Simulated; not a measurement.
# La2Ge4Re2Li, r2SCAN with spin-orbit coupling: a self-consistent calculation at fixed positions

Program: an electronic-structure code (development build), plane waves with its own PAW datasets. The cell is a known structure type with other elements put in, then strained and with its atoms displaced. It was generated, and needn't be a real material.

## Input

Lengths are in Å, energies in eV and positions fractional. Keys for the starting density, mixing and convergence are left out.

```yaml
crystal:
  lattice:
    - [4.244492, -0.00844, -0.003961]
    - [2.143689, -10.82375, 0.000516]
    - [0.004176, 0.001036, -4.463671]
  atoms:
    - { symbol: La, position: [0.161013, 0.67272, 0.998704] }
    - { symbol: La, position: [0.831914, 0.327622, 0.993059] }
    - { symbol: Ge, position: [0.042553, 0.887328, 0.498007] }
    - { symbol: Ge, position: [0.937912, 0.113055, 0.502467] }
    - { symbol: Ge, position: [0.459533, 0.11398, 0.005567] }
    - { symbol: Ge, position: [0.550785, 0.890694, 0.001947] }
    - { symbol: Re, position: [0.273195, 0.427793, 0.497028] }
    - { symbol: Re, position: [0.721261, 0.572973, 0.501963] }
    - { symbol: Li, position: [0.983152, 0.00272, 0.013659] }
kpoints:
  mp_grid: { grid: [4, 2, 4], shift: [0.5, 0.5, 0.0] }
magnetization:
  noncollinear: true
  spin_orbit: true
scf:
  occupations: { method: cold, width: 0.2452 }
hamiltonian:
  pseudopotentials: { kind: paw_fr }
  xc: r2scan
basis:
  ecutwfc: 500
```

## Result

- Free energy: -51617.2290 eV per cell, -5735.2477 eV per atom (its zero depends on the PAW datasets)
- Energy extrapolated to zero smearing: -51617.2304 eV per cell
- Valence electrons: 111
- k-points at the start of the run: 16
- Spin: spinor wavefunctions, with every site's spin moment under 0.01 μB

Electrons near each atom are the smooth valence density's integral over a sphere (radii in Å: La 1.40, Ge 1.40, Re 1.40, Li 1.40). The spheres may overlap, only waves up to 11 Å⁻¹ are summed, and the values aren't ionic charges.

| Atom | Electrons |
|---|---|
| La 1 | 8.21 |
| La 2 | 8.21 |
| Ge 3 | 12.86 |
| Ge 4 | 12.87 |
| Ge 5 | 12.95 |
| Ge 6 | 12.94 |
| Re 7 | 13.45 |
| Re 8 | 13.45 |
| Li 9 | 3.53 |

Long-wave Fourier components of the smooth valence density, as its integral over the cell times exp(-iG·r), in electrons:

| h k l | d, Å | Re | Im |
|---|---|---|---|
| 0 1 0 | 10.819 | 8.98 | -0.31 |
| 0 2 0 | 5.410 | 16.7 | -0.27 |
| 0 0 1 | 4.464 | -6.85 | -0.43 |
| 1 1 0 | 4.168 | 2.72 | 2.48 |
| 1 0 0 | 4.162 | 4.82 | 2.34 |
| 0 1 -1 | 4.127 | 15.9 | 0.36 |
| 0 1 1 | 4.126 | 16.0 | -0.98 |
| 1 2 0 | 3.664 | 5.39 | 1.28 |
| 1 -1 0 | 3.652 | 1.91 | 1.13 |
| 0 3 0 | 3.607 | -13.9 | 0.41 |
| 0 2 -1 | 3.444 | -14.9 | 0.34 |
| 0 2 1 | 3.442 | -14.7 | -0.53 |
| 1 1 1 | 3.049 | -24.4 | 0.51 |
| 1 0 1 | 3.047 | -29.0 | 0.23 |

This state isn't known to be the ground state.
